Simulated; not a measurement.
# Co2F4, r2SCAN with spin-orbit coupling: a self-consistent calculation at fixed positions

Program: an electronic-structure code (development build), plane waves with its own PAW datasets. The cell is strained, with displaced atoms. It was generated, and needn't be a real material.

## Input

Lengths are in Å, energies in eV and positions fractional. Keys for the starting density, mixing and convergence are left out.

```yaml
crystal:
  lattice:
    - [4.719683, -0.009204, 0.003335]
    - [-0.009204, 4.684321, -0.01071]
    - [0.002257, -0.007248, 3.190035]
  atoms:
    - { symbol: Co, position: [0.004294, 0.02694, 0.975974], spin: 3, spin_axis: [0.00071, -0.00227, 1.0] }
    - { symbol: Co, position: [0.503817, 0.468922, 0.415266], spin: -3, spin_axis: [0.00071, -0.00227, 1.0] }
    - { symbol: F, position: [0.268722, 0.304772, 0.957474] }
    - { symbol: F, position: [0.198918, 0.800618, 0.522979] }
    - { symbol: F, position: [0.699346, 0.713183, 0.984027] }
    - { symbol: F, position: [0.771841, 0.223225, 0.560431] }
kpoints:
  mp_grid: { grid: [4, 4, 6], shift: [0.0, 0.0, 0.5] }
magnetization:
  noncollinear: true
  spin_orbit: true
scf:
  occupations: { method: fermi_dirac }
hamiltonian:
  pseudopotentials: { kind: paw_fr }
  xc: r2scan
basis:
  ecutwfc: 500
```

## Result

- Free energy: -13500.0394 eV per cell, -2250.0066 eV per atom (its zero depends on the PAW datasets)
- Energy extrapolated to zero smearing: -13500.0392 eV per cell
- Valence electrons: 62
- k-points at the start of the run: 96
- Spin: spinor wavefunctions
- Total spin moment of the cell: about (0.0, 0.0, 0.0) μB

Electrons near each atom are the smooth valence density's integral over a sphere (radii in Å: Co 1.39, F 0.96). The spheres may overlap, only waves up to 11 Å⁻¹ are summed, and the values aren't ionic charges. The spin moments are the program's own, under a smooth weight round each atom that overlaps its neighbours', so an atom can show some of a neighbour's spin and they needn't add up to the total.

| Atom | Electrons | Spin moment (x, y, z), μB |
|---|---|---|
| Co 1 | 16.66 | 0.00, -0.01, 2.60 |
| Co 2 | 16.65 | 0.00, 0.01, -2.60 |
| F 3 | 6.82 | 0.00, 0.00, 0.06 |
| F 4 | 6.74 | 0.00, 0.00, 0.11 |
| F 5 | 6.74 | 0.00, 0.00, -0.06 |
| F 6 | 6.82 | 0.00, 0.00, -0.09 |

Long-wave Fourier components of the smooth valence density, as the integral over the cell of the density times exp(-iG·r), in electrons:

| h k l | d, Å | Re | Im |
|---|---|---|---|
| 1 0 0 | 4.720 | 0.16 | -0.05 |
| 0 1 0 | 4.684 | -0.47 | -5.18 |
| 1 -1 0 | 3.331 | 26.7 | -0.93 |
| 1 1 0 | 3.318 | 26.9 | -0.60 |
| 0 0 1 | 3.190 | 1.78 | 0.43 |
| 1 0 1 | 2.645 | 17.0 | 7.32 |
| 0 1 -1 | 2.642 | 14.9 | -7.31 |
| 1 0 -1 | 2.641 | 17.3 | -8.36 |
| 0 1 1 | 2.631 | 17.0 | 7.69 |
| 2 0 0 | 2.360 | 5.22 | -4.36 |
| 0 2 0 | 2.342 | 4.36 | 2.65 |
| 1 -1 1 | 2.309 | 16.3 | 2.08 |
| 1 1 -1 | 2.302 | -16.3 | -1.36 |
| 1 -1 -1 | 2.299 | 19.9 | 10.6 |

This state isn't known to be the ground state.
